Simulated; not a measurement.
# F4P2S4, a composed functional: a self-consistent calculation at fixed positions

Program: an electronic-structure code (development build), plane waves with its own PAW datasets. The cell is a known structure type with other elements put in, at an estimated volume. It was generated, and needn't be a real material.

## Input

Lengths are in Å, energies in eV and positions fractional. Keys for the starting density, mixing and convergence are left out.

```yaml
crystal:
  lattice:
    - [0.0, 3.468961, 0.0]
    - [4.709691, -1.73448, 0.0]
    - [-0.041323, 1.73448, -9.898359]
  atoms:
    - { symbol: F, position: [0.9548, 0.7341, 0.8245] }
    - { symbol: F, position: [0.0452, 0.2659, 0.1755] }
    - { symbol: F, position: [0.8119, 0.2259, 0.6021] }
    - { symbol: F, position: [0.1881, 0.7741, 0.3979] }
    - { symbol: P, position: [0.3942, 0.7728, 0.9844] }
    - { symbol: P, position: [0.6058, 0.2272, 0.0156] }
    - { symbol: S, position: [0.2114, 0.1852, 0.7624] }
    - { symbol: S, position: [0.7886, 0.8148, 0.2376] }
    - { symbol: S, position: [0.5937, 0.779, 0.5916] }
    - { symbol: S, position: [0.4063, 0.221, 0.4084] }
kpoints:
  mp_grid: { grid: [6, 4, 2], shift: [0.5, 0.0, 0.5] }
magnetization:
  spin_polarized: false
scf:
  occupations: { method: fermi_dirac }
  lower_state_search: "off"
hamiltonian:
  pseudopotentials: { kind: paw }
  xc: { exchange: rpbe, correlation: lda }
basis:
  ecutwfc: 420
```

## Result

- Free energy: -8499.5212 eV per cell, -849.9521 eV per atom (its zero depends on the PAW datasets)
- Energy extrapolated to zero smearing: -8499.3635 eV per cell
- Valence electrons: 62
- k-points at the start of the run: 24
- Spin: not polarised

Electrons near each atom are the smooth valence density's integral over a sphere (radii in Å: F 0.96, P 1.39, S 1.32). The spheres may overlap, only waves up to 11 Å⁻¹ are summed, and the values aren't ionic charges.

| Atom | Electrons |
|---|---|
| F 1 | 6.61 |
| F 2 | 6.61 |
| F 3 | 6.60 |
| F 4 | 6.60 |
| P 5 | 4.14 |
| P 6 | 4.14 |
| S 7 | 4.80 |
| S 8 | 4.80 |
| S 9 | 4.78 |
| S 10 | 4.78 |

Long-wave Fourier components of the smooth valence density, as its integral over the cell times exp(-iG·r), in electrons:

| h k l | d, Å | Re | Im |
|---|---|---|---|
| 0 0 1 | 9.898 | -4.26 | 0.00 |
| 0 0 2 | 4.949 | -2.55 | 0.00 |
| 0 1 0 | 4.710 | 6.22 | 0.00 |
| 0 1 -1 | 4.260 | -0.83 | 0.00 |
| 0 1 1 | 4.246 | -3.46 | 0.00 |
| 0 1 -2 | 3.419 | 14.3 | 0.00 |
| 0 1 2 | 3.405 | -14.5 | 0.00 |
| 0 0 3 | 3.300 | -3.90 | 0.00 |
| 1 -1 1 | 3.213 | 8.85 | 0.00 |
| 1 0 0 | 3.213 | 8.85 | 0.00 |
| 1 -1 0 | 3.211 | -2.79 | 0.00 |
| 1 0 1 | 3.211 | -2.79 | 0.00 |
| 1 0 -1 | 2.921 | 7.50 | 0.00 |
| 1 -1 2 | 2.921 | 7.50 | 0.00 |

This state isn't known to be the ground state.
